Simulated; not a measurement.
# Se4ZnIn2, r2SCAN: a self-consistent calculation at fixed positions

Program: an electronic-structure code (development build), plane waves with its own PAW datasets. The cell is a known structure type with other elements put in, at an estimated volume. It was generated, and needn't be a real material.

## Input

Lengths are in Å, energies in eV and positions fractional. Keys for the starting density, mixing and convergence are left out.

```yaml
crystal:
  lattice:
    - [3.989727, 0.0, 0.0]
    - [-1.994863, 3.455207, 0.0]
    - [-1.994863, 1.151736, 12.801665]
  atoms:
    - { symbol: Se, position: [0.459, 0.541, 0.377] }
    - { symbol: Se, position: [0.294, 0.706, 0.882] }
    - { symbol: Se, position: [0.872, 0.128, 0.616] }
    - { symbol: Se, position: [0.04, 0.96, 0.12] }
    - { symbol: Zn, position: [0.396, 0.604, 0.188] }
    - { symbol: In, position: [0.166, 0.834, 0.498] }
    - { symbol: In, position: [0.937, 0.063, 0.811] }
kpoints:
  mp_grid: { grid: [5, 5, 2], shift: [0.0, 0.0, 0.0] }
magnetization:
  spin_polarized: false
scf:
  occupations: { method: fermi_dirac }
  lower_state_search: "off"
hamiltonian:
  pseudopotentials: { kind: paw }
  xc: r2scan
basis:
  ecutwfc: 500
```

## Result

- Free energy: -36466.0560 eV per cell, -5209.4366 eV per atom (its zero depends on the PAW datasets)
- Energy extrapolated to zero smearing: -36466.0464 eV per cell
- Valence electrons: 102
- k-points at the start of the run: 18
- Spin: not polarised

Electrons near each atom are the smooth valence density's integral over a sphere (radii in Å: Se 1.40, Zn 1.40, In 1.40). The spheres may overlap, only waves up to 11 Å⁻¹ are summed, and the values aren't ionic charges.

| Atom | Electrons |
|---|---|
| Se 1 | 15.05 |
| Se 2 | 15.20 |
| Se 3 | 15.16 |
| Se 4 | 15.07 |
| Zn 5 | 11.30 |
| In 6 | 11.31 |
| In 7 | 11.69 |

Long-wave Fourier components of the smooth valence density, as the integral over the cell of the density times exp(-iG·r), in electrons:

| h k l | d, Å | Re | Im |
|---|---|---|---|
| 0 0 1 | 12.802 | -3.27 | -0.15 |
| 0 0 2 | 6.401 | -0.38 | 0.27 |
| 0 0 3 | 4.267 | -27.0 | 0.80 |
| 1 0 0 | 3.441 | 9.86 | -18.3 |
| 1 -1 -1 | 3.441 | 9.86 | 18.3 |
| 0 1 0 | 3.441 | 9.86 | 18.3 |
| 1 -1 0 | 3.401 | 14.2 | 25.4 |
| 0 1 1 | 3.401 | 14.2 | 25.4 |
| 1 0 -1 | 3.401 | 14.2 | -25.4 |
| 0 1 -1 | 3.251 | -5.95 | -8.32 |
| 1 -1 -2 | 3.251 | -5.95 | -8.32 |
| 1 0 1 | 3.251 | -5.95 | 8.32 |
| 0 0 4 | 3.200 | -36.5 | -0.25 |
| 0 1 2 | 3.151 | -8.78 | -17.2 |

This state isn't known to be the ground state.
